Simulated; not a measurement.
# HgS4Cd, a composed functional: a self-consistent calculation at fixed positions

Program: an electronic-structure code (development build), plane waves with its own PAW datasets. The cell is strained, with displaced atoms. It was generated, and needn't be a real material.

## Input

Lengths are in Å, energies in eV and positions fractional. Keys for the starting density, mixing and convergence are left out.

```yaml
crystal:
  lattice:
    - [-0.042617, -0.004539, 4.146715]
    - [5.607732, -5.669344, 2.02288]
    - [5.687682, 5.706676, -2.13587]
  atoms:
    - { symbol: Hg, position: [0.051476, 0.008739, 0.012038] }
    - { symbol: S, position: [0.456194, 0.991071, 0.284227] }
    - { symbol: S, position: [0.585708, 0.290481, 0.98455] }
    - { symbol: S, position: [0.127058, 0.989394, 0.739465] }
    - { symbol: S, position: [0.869939, 0.723962, 0.00876] }
    - { symbol: Cd, position: [0.72408, 0.516615, 0.490099] }
kpoints:
  mp_grid: { grid: [5, 3, 3], shift: [0.0, 0.0, 0.0] }
magnetization:
  spin_polarized: false
scf:
  occupations: { method: cold, width: 0.2405 }
  lower_state_search: "off"
hamiltonian:
  pseudopotentials: { kind: paw }
  xc: { exchange: { b88: 0.56, rpbe: 0.44 }, correlation: pbe }
basis:
  ecutwfc: 420
```

## Result

- Free energy: -25725.9967 eV per cell, -4287.6661 eV per atom (its zero depends on the PAW datasets)
- Energy extrapolated to zero smearing: -25725.9648 eV per cell
- Valence electrons: 64
- k-points at the start of the run: 23
- Spin: not polarised

Electrons near each atom are the smooth valence density's integral over a sphere (radii in Å: Hg 1.40, S 1.32, Cd 1.40). The spheres may overlap, only waves up to 11 Å⁻¹ are summed, and the values aren't ionic charges.

| Atom | Electrons |
|---|---|
| Hg 1 | 18.63 |
| S 2 | 4.94 |
| S 3 | 4.86 |
| S 4 | 4.97 |
| S 5 | 4.84 |
| Cd 6 | 18.47 |

Long-wave Fourier components of the smooth valence density, as its integral over the cell times exp(-iG·r), in electrons:

| h k l | d, Å | Re | Im |
|---|---|---|---|
| 0 0 1 | 8.040 | 9.07 | -2.22 |
| 0 1 0 | 7.987 | 8.41 | 1.67 |
| 0 1 -1 | 5.686 | 30.4 | -2.55 |
| 0 1 1 | 5.647 | 31.8 | -2.95 |
| 0 0 2 | 4.020 | 30.6 | 1.07 |
| 0 2 0 | 3.994 | 30.7 | -3.35 |
| 1 0 -1 | 3.918 | 14.3 | -19.7 |
| 1 1 -1 | 3.898 | 13.2 | 9.56 |
| 1 0 0 | 3.893 | 9.87 | 11.5 |
| 1 1 0 | 3.867 | 13.4 | -19.9 |
| 0 1 -2 | 3.601 | -8.99 | 3.63 |
| 0 2 -1 | 3.586 | -6.84 | 3.99 |
| 0 1 2 | 3.581 | -7.80 | -2.63 |
| 0 2 1 | 3.567 | -8.01 | -0.04 |

This state isn't known to be the ground state.
